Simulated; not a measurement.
# F5ClCrHg, PBE with spin-orbit coupling: a self-consistent calculation at fixed positions

Program: an electronic-structure code (development build), plane waves with its own PAW datasets. The cell is a crystal's, with a point defect. It was generated, and needn't be a real material.

## Input

Lengths are in Å, energies in eV and positions fractional. Keys for the starting density, mixing and convergence are left out.

```yaml
crystal:
  lattice:
    - [5.440476, 0.063785, -0.048424]
    - [-2.664999, 4.671807, 0.041381]
    - [-0.081728, -3.117413, 5.007695]
  atoms:
    - { symbol: F, position: [0.267622, 0.880432, 0.779095] }
    - { symbol: F, position: [0.910322, 0.139178, 0.772316] }
    - { symbol: F, position: [0.674455, 0.547363, 0.757231] }
    - { symbol: Cl, position: [0.785986, 0.145224, 0.262239] }
    - { symbol: F, position: [0.047893, 0.80377, 0.219188] }
    - { symbol: F, position: [0.399709, 0.511437, 0.274734] }
    - { symbol: Cr, position: [0.005142, 0.008283, 0.033703] }
    - { symbol: Hg, position: [0.488251, 0.006577, 0.517747] }
kpoints:
  mp_grid: { grid: [4, 5, 4], shift: [0.5, 0.5, 0.0] }
magnetization:
  noncollinear: true
  spin_orbit: true
scf:
  occupations: { method: fermi_dirac, width: 0.0698 }
hamiltonian:
  pseudopotentials: { kind: paw_fr }
  xc: pbe
basis:
  ecutwfc: 420
```

## Result

- Free energy: -22350.6149 eV per cell, -2793.8269 eV per atom (its zero depends on the PAW datasets)
- Energy extrapolated to zero smearing: -22350.5129 eV per cell
- Valence electrons: 76
- k-points at the start of the run: 40
- Spin: spinor wavefunctions, with every site's spin moment under 0.01 μB

Electrons near each atom are the smooth valence density's integral over a sphere (radii in Å: F 0.96, Cl 1.28, Cr 1.40, Hg 1.40). The spheres may overlap, only waves up to 11 Å⁻¹ are summed, and the values aren't ionic charges.

| Atom | Electrons |
|---|---|
| F 1 | 6.65 |
| F 2 | 6.62 |
| F 3 | 6.65 |
| Cl 4 | 6.46 |
| F 5 | 6.63 |
| F 6 | 6.63 |
| Cr 7 | 13.68 |
| Hg 8 | 18.56 |

Long-wave Fourier components of the smooth valence density, as its integral over the cell times exp(-iG·r), in electrons:

| h k l | d, Å | Re | Im |
|---|---|---|---|
| 0 0 1 | 5.018 | -2.78 | 0.56 |
| 1 0 0 | 4.521 | -0.75 | 0.57 |
| 0 1 -1 | 4.479 | -3.48 | -1.39 |
| 1 -1 0 | 4.477 | -2.16 | -2.17 |
| 1 0 -1 | 4.043 | 30.9 | 4.37 |
| 0 1 0 | 4.002 | 26.8 | 2.67 |
| 1 -1 1 | 3.929 | 27.8 | -5.51 |
| 1 -1 -1 | 2.956 | 17.0 | 4.83 |
| 1 0 1 | 2.935 | 19.2 | -3.05 |
| 0 1 -2 | 2.928 | 18.0 | 2.09 |
| 1 1 -1 | 2.744 | 2.25 | 3.15 |
| 2 -1 0 | 2.719 | 11.2 | 4.71 |
| 1 -2 1 | 2.689 | 6.25 | -1.45 |
| 1 0 -2 | 2.558 | -5.85 | 1.56 |

A later search on this cell and these settings reached a state 113 meV per atom lower, so the state above isn't the ground state.
